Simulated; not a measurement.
# CuLaH3, r2SCANh: a self-consistent calculation at fixed positions

Program: an electronic-structure code (development build), plane waves with its own PAW datasets. The cell is a known structure type with other elements put in, at an estimated volume. It was generated, and needn't be a real material.

## Input

Lengths are in Å, energies in eV and positions fractional. Keys for the starting density, mixing and convergence are left out.

```yaml
crystal:
  lattice:
    - [3.741422, 0.0, 0.0]
    - [0.0, 3.741422, 0.0]
    - [0.0, 0.0, 3.891912]
  atoms:
    - { symbol: Cu, position: [0.0, 0.0, 0.0] }
    - { symbol: La, position: [0.5, 0.5, 0.5] }
    - { symbol: H, position: [0.0, 0.0, 0.5] }
    - { symbol: H, position: [0.5, 0.0, 0.0] }
    - { symbol: H, position: [0.0, 0.5, 0.0] }
kpoints:
  mp_grid: { grid: [3, 3, 3], shift: [0, 0, 0] }
magnetization:
  spin_polarized: false
scf:
  occupations: { method: gaussian, width: 0.0503 }
hamiltonian:
  pseudopotentials: { kind: paw }
  xc: r2scanh
basis:
  ecutwfc: 500
```

## Result

The hybrid ran on the mesh above. Its free energy and density were then corrected to a 5×5×5 mesh, by adding the change that an r2SCAN run showed between the two meshes.

- Free energy: -12944.3021 eV per cell, -2588.8604 eV per atom (its zero depends on the PAW datasets)
- Valence electrons: 33
- k-points at the start of the run: 6
- Spin: not polarised

Electrons near each atom are the smooth valence density's integral over a sphere (radii in Å: Cu 1.40, La 1.40, H 0.66). The spheres may overlap, only waves up to 11 Å⁻¹ are summed, and the values aren't ionic charges.

| Atom | Electrons |
|---|---|
| Cu 1 | 18.73 |
| La 2 | 8.21 |
| H 3 | 0.64 |
| H 4 | 0.65 |
| H 5 | 0.65 |

Long-wave Fourier components of the smooth valence density, as its integral over the cell times exp(-iG·r), in electrons:

| h k l | d, Å | Re | Im |
|---|---|---|---|
| 0 0 1 | 3.892 | 11.2 | 0.00 |
| 0 1 0 | 3.741 | 11.2 | 0.00 |
| 1 0 0 | 3.741 | 11.2 | 0.00 |
| 0 1 1 | 2.697 | 16.5 | 0.00 |
| 0 1 -1 | 2.697 | 16.5 | 0.00 |
| 1 0 1 | 2.697 | 16.5 | 0.00 |
| 1 0 -1 | 2.697 | 16.5 | 0.00 |
| 1 1 0 | 2.646 | 16.2 | 0.00 |
| 1 -1 0 | 2.646 | 16.2 | 0.00 |
| 1 1 1 | 2.188 | 8.78 | 0.00 |
| 1 1 -1 | 2.188 | 8.78 | 0.00 |
| 1 -1 1 | 2.188 | 8.78 | 0.00 |
| 1 -1 -1 | 2.188 | 8.78 | 0.00 |
| 0 0 2 | 1.946 | 13.7 | 0.00 |

This state isn't known to be the ground state.
